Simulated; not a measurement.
# Sn7Eu3, PBE +U: a self-consistent calculation at fixed positions

Program: an electronic-structure code (development build), plane waves with its own PAW datasets. The cell is a known structure type with other elements put in, at an estimated volume. It was generated, and needn't be a real material.

## Input

Lengths are in Å, energies in eV and positions fractional. Keys for the starting density, mixing and convergence are left out.

```yaml
crystal:
  lattice:
    - [4.47679854, 0.0, 0.0]
    - [2.23839878, -13.30898068, 0.0]
    - [0.0, 0.0, -4.39910128]
  atoms:
    - { symbol: Sn, position: [0.205, 0.59, 0.5] }
    - { symbol: Sn, position: [0.795, 0.41, 0.5] }
    - { symbol: Sn, position: [0.095, 0.81, 0.0] }
    - { symbol: Sn, position: [0.905, 0.19, 0.0] }
    - { symbol: Eu, position: [0.0, 0.0, 0.5] }
    - { symbol: Sn, position: [0.403, 0.194, 0.5] }
    - { symbol: Sn, position: [0.597, 0.806, 0.5] }
    - { symbol: Sn, position: [0.5, 0.0, 0.0] }
    - { symbol: Eu, position: [0.317, 0.366, 0.0] }
    - { symbol: Eu, position: [0.683, 0.634, 0.0] }
kpoints:
  mp_grid: { grid: [4, 2, 4], shift: [0.0, 0.0, 0.5] }
magnetization:
  spin_polarized: true
scf:
  occupations: { method: fermi_dirac, width: 0.1038 }
hamiltonian:
  pseudopotentials: { kind: paw }
  xc: pbe
  hubbard:
    projectors: all-electron-ortho-atomic
    sites: [{ species: Eu, l: f, u_eff: 5.58 }]
basis:
  ecutwfc: 420
```

## Result

- Free energy: -68471.5941 eV per cell, -6847.1594 eV per atom (its zero depends on the PAW datasets)
- Energy extrapolated to zero smearing: -68471.4954 eV per cell
- Valence electrons: 149
- k-points at the start of the run: 12
- Spin: collinear
- Total spin moment of the cell: about 21.5 μB

Electrons near each atom are the smooth valence density's integral over a sphere (radii in Å: Sn 1.40, Eu 1.40). The spheres may overlap, only waves up to 11 Å⁻¹ are summed, and the values aren't ionic charges. The spin moments are the program's own, from other spheres that don't overlap.

| Atom | Electrons | Spin moment, μB |
|---|---|---|
| Sn 1 | 12.24 | 0.02 |
| Sn 2 | 12.24 | 0.02 |
| Sn 3 | 12.25 | 0.01 |
| Sn 4 | 12.25 | 0.01 |
| Eu 5 | 15.01 | 6.88 |
| Sn 6 | 12.25 | 0.01 |
| Sn 7 | 12.25 | 0.01 |
| Sn 8 | 12.25 | 0.00 |
| Eu 9 | 14.97 | 6.90 |
| Eu 10 | 14.97 | 6.90 |

Long-wave Fourier components of the smooth valence density, as its integral over the cell times exp(-iG·r), in electrons:

| h k l | d, Å | Re | Im |
|---|---|---|---|
| 0 1 0 | 13.309 | 4.50 | 0.00 |
| 0 2 0 | 6.654 | -2.39 | 0.00 |
| 0 3 0 | 4.436 | 9.32 | 0.00 |
| 1 0 0 | 4.415 | -2.15 | 0.00 |
| 1 1 0 | 4.415 | -2.14 | 0.00 |
| 0 0 1 | 4.399 | 2.06 | 0.00 |
| 0 1 1 | 4.177 | -0.67 | 0.00 |
| 0 1 -1 | 4.177 | -0.67 | 0.00 |
| 1 2 0 | 3.997 | 10.6 | 0.00 |
| 1 -1 0 | 3.997 | 10.6 | 0.00 |
| 0 2 1 | 3.670 | -12.0 | 0.00 |
| 0 2 -1 | 3.670 | -12.0 | 0.00 |
| 1 3 0 | 3.426 | 1.20 | 0.00 |
| 1 -2 0 | 3.426 | 1.20 | 0.00 |

This state isn't known to be the ground state.
